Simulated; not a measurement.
# Sn4Ti4, revPBE: a self-consistent calculation at fixed positions

Program: an electronic-structure code (development build), plane waves with its own PAW datasets. The cell is a known structure type with other elements put in, then strained and with its atoms displaced. It was generated, and needn't be a real material.

## Input

Lengths are in Å, energies in eV and positions fractional. Keys for the starting density, mixing and convergence are left out.

```yaml
crystal:
  lattice:
    - [1.952545, 3.340017, -0.057997]
    - [-1.798626, 3.251152, -0.066539]
    - [0.028786, -0.242298, 13.016888]
  atoms:
    - { symbol: Sn, position: [0.993593, 0.996856, 0.00089] }
    - { symbol: Sn, position: [0.009106, 0.974798, 0.505206] }
    - { symbol: Sn, position: [0.33721, 0.32254, 0.747381] }
    - { symbol: Sn, position: [0.674259, 0.666989, 0.2494] }
    - { symbol: Ti, position: [0.316462, 0.345306, 0.124539] }
    - { symbol: Ti, position: [0.663841, 0.65533, 0.622011] }
    - { symbol: Ti, position: [0.331099, 0.340805, 0.374919] }
    - { symbol: Ti, position: [0.670454, 0.658918, 0.871836] }
kpoints:
  mp_grid: { grid: [5, 6, 2], shift: [0.5, 0.0, 0.0] }
magnetization:
  spin_polarized: false
scf:
  occupations: { method: fermi_dirac }
  lower_state_search: "off"
hamiltonian:
  pseudopotentials: { kind: paw }
  xc: revpbe
basis:
  ecutwfc: 420
```

## Result

- Free energy: -34132.1452 eV per cell, -4266.5182 eV per atom (its zero depends on the PAW datasets)
- Energy extrapolated to zero smearing: -34132.0757 eV per cell
- Valence electrons: 104
- k-points at the start of the run: 32
- Spin: not polarised

Electrons near each atom are the smooth valence density's integral over a sphere (radii in Å: Sn 1.40, Ti 1.40). The spheres may overlap, only waves up to 11 Å⁻¹ are summed, and the values aren't ionic charges.

| Atom | Electrons |
|---|---|
| Sn 1 | 12.58 |
| Sn 2 | 12.63 |
| Sn 3 | 12.58 |
| Sn 4 | 12.58 |
| Ti 5 | 10.95 |
| Ti 6 | 11.01 |
| Ti 7 | 10.91 |
| Ti 8 | 10.92 |

Long-wave Fourier components of the smooth valence density, as its integral over the cell times exp(-iG·r), in electrons:

| h k l | d, Å | Re | Im |
|---|---|---|---|
| 0 0 1 | 13.010 | -0.46 | 0.39 |
| 0 0 2 | 6.505 | -0.05 | -1.44 |
| 0 0 3 | 4.337 | -0.24 | 0.78 |
| 1 0 0 | 3.325 | -5.81 | -0.24 |
| 1 1 0 | 3.291 | -6.78 | 1.04 |
| 0 0 4 | 3.252 | 4.14 | -1.94 |
| 1 0 -1 | 3.232 | 4.89 | 1.56 |
| 1 1 -1 | 3.220 | -4.98 | -1.11 |
| 1 0 1 | 3.211 | -3.22 | -0.20 |
| 0 1 0 | 3.193 | -7.84 | 1.29 |
| 1 1 1 | 3.162 | 4.03 | 0.50 |
| 0 1 -1 | 3.118 | 3.07 | -1.80 |
| 0 1 1 | 3.084 | -2.58 | -0.34 |
| 1 1 -2 | 2.982 | 25.3 | 1.77 |

This state isn't known to be the ground state.
